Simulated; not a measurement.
# Li2F8Co2, LDA +U: a self-consistent calculation at fixed positions

Program: an electronic-structure code (development build), plane waves with its own PAW datasets. The cell is a crystal's, with a point defect. It was generated, and needn't be a real material.

## Input

Lengths are in Å, energies in eV and positions fractional. Keys for the starting density, mixing and convergence are left out.

```yaml
crystal:
  lattice:
    - [5.468918, 0.051261, -0.026293]
    - [0.043865, 4.72675, -0.019488]
    - [-2.314573, -0.042642, 5.266053]
  atoms:
    - { symbol: Li, position: [0.487932, 0.470031, 0.006532] }
    - { symbol: Li, position: [0.503057, 0.999428, 0.518994] }
    - { symbol: F, position: [0.990168, 0.012301, 0.001155] }
    - { symbol: Co, position: [0.981532, 0.482367, 0.544225] }
    - { symbol: F, position: [0.844479, 0.8579, 0.690556] }
    - { symbol: F, position: [0.175055, 0.294412, 0.855622] }
    - { symbol: F, position: [0.192765, 0.241227, 0.367525] }
    - { symbol: F, position: [0.913564, 0.729929, 0.182266] }
    - { symbol: Co, position: [0.318144, 0.663067, 0.619661] }
    - { symbol: F, position: [0.634395, 0.197192, 0.852034] }
    - { symbol: F, position: [0.661738, 0.32051, 0.328098] }
    - { symbol: F, position: [0.304587, 0.787395, 0.096803] }
  symmetry: { detect: false, time_reversal: true }
kpoints:
  mp_grid: { grid: [4, 4, 4], shift: [0.0, 0.0, 0.0] }
magnetization:
  spin_polarized: true
scf:
  occupations: { method: fermi_dirac }
  lower_state_search: "off"
hamiltonian:
  pseudopotentials: { kind: paw }
  xc: lda
  hubbard:
    projectors: all-electron-ortho-atomic
    sites: [{ species: Co, l: d, u: 3.32, j: 0.41 }]
basis:
  ecutwfc: 420
```

## Result

- Free energy: -16863.8466 eV per cell, -1405.3205 eV per atom (its zero depends on the PAW datasets)
- Energy extrapolated to zero smearing: -16863.7959 eV per cell
- Valence electrons: 96
- k-points at the start of the run: 36
- Spin: collinear
- Total spin moment of the cell: about 2.4 μB

Electrons near each atom are the smooth valence density's integral over a sphere (radii in Å: Li 1.40, F 0.96, Co 1.39). The spheres may overlap, only waves up to 11 Å⁻¹ are summed, and the values aren't ionic charges. The spin moments are the program's own, from other spheres that don't overlap.

| Atom | Electrons | Spin moment, μB |
|---|---|---|
| Li 1 | 4.23 | 0.00 |
| Li 2 | 3.70 | 0.00 |
| F 3 | 6.30 | -1.10 |
| Co 4 | 17.15 | 2.29 |
| F 5 | 6.58 | -0.26 |
| F 6 | 6.64 | 0.01 |
| F 7 | 6.59 | -0.03 |
| F 8 | 6.49 | -0.37 |
| Co 9 | 16.37 | 1.90 |
| F 10 | 6.58 | -0.21 |
| F 11 | 6.68 | 0.07 |
| F 12 | 6.53 | -0.34 |

Long-wave Fourier components of the smooth valence density, as its integral over the cell times exp(-iG·r), in electrons:

| h k l | d, Å | Re | Im |
|---|---|---|---|
| 0 0 1 | 5.255 | -12.8 | 10.6 |
| 1 0 0 | 4.996 | 14.6 | -10.5 |
| 0 1 0 | 4.726 | -13.4 | 2.98 |
| 1 0 -1 | 4.698 | -9.26 | 4.21 |
| 0 1 -1 | 3.528 | 23.2 | -0.14 |
| 0 1 1 | 3.500 | 16.7 | -5.29 |
| 1 1 0 | 3.457 | 2.90 | 8.54 |
| 1 -1 0 | 3.410 | -11.6 | 5.93 |
| 1 1 -1 | 3.366 | 21.5 | 2.21 |
| 1 -1 -1 | 3.299 | 34.7 | -2.16 |
| 1 0 1 | 3.053 | -0.49 | 2.66 |
| 1 0 -2 | 2.852 | 15.5 | -2.11 |
| 2 0 -1 | 2.726 | 3.88 | -4.66 |
| 0 0 2 | 2.627 | 7.71 | -11.5 |

This state isn't known to be the ground state.
